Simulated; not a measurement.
# B4P2Fe10, PBE: a self-consistent calculation at fixed positions

Program: an electronic-structure code (development build), plane waves with its own PAW datasets. The cell is strained, with displaced atoms. It was generated, and needn't be a real material.

## Input

Lengths are in Å, energies in eV and positions fractional. Keys for the starting density, mixing and convergence are left out.

```yaml
crystal:
  lattice:
    - [0.022101, 5.401407, -0.094808]
    - [5.653787, 0.022101, -0.02307]
    - [2.859684, 2.801097, -5.378158]
  atoms:
    - { symbol: B, position: [0.87301, 0.371684, 0.998563] }
    - { symbol: B, position: [0.385542, 0.136596, 0.988643] }
    - { symbol: B, position: [0.122478, 0.627801, 0.001014] }
    - { symbol: B, position: [0.616307, 0.868645, 0.004296] }
    - { symbol: P, position: [0.249314, 0.25833, 0.497464] }
    - { symbol: P, position: [0.740718, 0.740156, 0.507108] }
    - { symbol: Fe, position: [0.002178, 0.997668, 0.996412] }
    - { symbol: Fe, position: [0.504932, 0.498805, 0.992778] }
    - { symbol: Fe, position: [0.823018, 0.312163, 0.708555] }
    - { symbol: Fe, position: [0.313121, 0.473164, 0.719402] }
    - { symbol: Fe, position: [0.469784, 0.96538, 0.720536] }
    - { symbol: Fe, position: [0.964216, 0.799574, 0.735117] }
    - { symbol: Fe, position: [0.693469, 0.522734, 0.274254] }
    - { symbol: Fe, position: [0.189021, 0.692548, 0.282882] }
    - { symbol: Fe, position: [0.037604, 0.191264, 0.278097] }
    - { symbol: Fe, position: [0.532392, 0.037399, 0.276808] }
kpoints:
  mp_grid: { grid: [4, 4, 4], shift: [0.0, 0.5, 0.5] }
magnetization:
  spin_polarized: false
scf:
  occupations: { method: fermi_dirac }
  lower_state_search: "off"
hamiltonian:
  pseudopotentials: { kind: paw }
  xc: pbe
basis:
  ecutwfc: 420
```

## Result

- Free energy: -46943.5664 eV per cell, -2933.9729 eV per atom (its zero depends on the PAW datasets)
- Energy extrapolated to zero smearing: -46943.1373 eV per cell
- Valence electrons: 182
- k-points at the start of the run: 32
- Spin: not polarised

Electrons near each atom are the smooth valence density's integral over a sphere (radii in Å: B 1.15, P 1.39, Fe 1.40). The spheres may overlap, only waves up to 11 Å⁻¹ are summed, and the values aren't ionic charges.

| Atom | Electrons |
|---|---|
| B 1 | 3.10 |
| B 2 | 3.06 |
| B 3 | 3.10 |
| B 4 | 3.06 |
| P 5 | 5.24 |
| P 6 | 5.19 |
| Fe 7 | 16.35 |
| Fe 8 | 16.46 |
| Fe 9 | 16.20 |
| Fe 10 | 16.20 |
| Fe 11 | 16.11 |
| Fe 12 | 16.13 |
| Fe 13 | 16.16 |
| Fe 14 | 16.14 |
| Fe 15 | 16.04 |
| Fe 16 | 16.09 |

Long-wave Fourier components of the smooth valence density, as its integral over the cell times exp(-iG·r), in electrons:

| h k l | d, Å | Re | Im |
|---|---|---|---|
| 0 0 1 | 5.317 | 10.3 | 1.02 |
| 0 1 1 | 5.008 | -1.40 | 0.78 |
| 0 1 0 | 4.975 | -1.85 | -0.14 |
| 1 0 1 | 4.882 | 0.05 | 0.69 |
| 1 0 0 | 4.749 | 0.59 | 0.11 |
| 1 1 1 | 3.920 | 4.38 | 0.42 |
| 1 -1 0 | 3.889 | 2.87 | -1.15 |
| 1 1 2 | 3.202 | 18.0 | 1.11 |
| 1 -1 1 | 3.168 | 20.6 | -1.11 |
| 1 -1 -1 | 3.111 | 24.4 | -3.26 |
| 1 1 0 | 3.110 | 19.5 | -0.85 |
| 0 1 2 | 3.014 | -2.62 | 0.53 |
| 1 0 2 | 3.011 | 1.50 | 1.66 |
| 0 1 -1 | 2.992 | 3.21 | 2.49 |

This state isn't known to be the ground state.
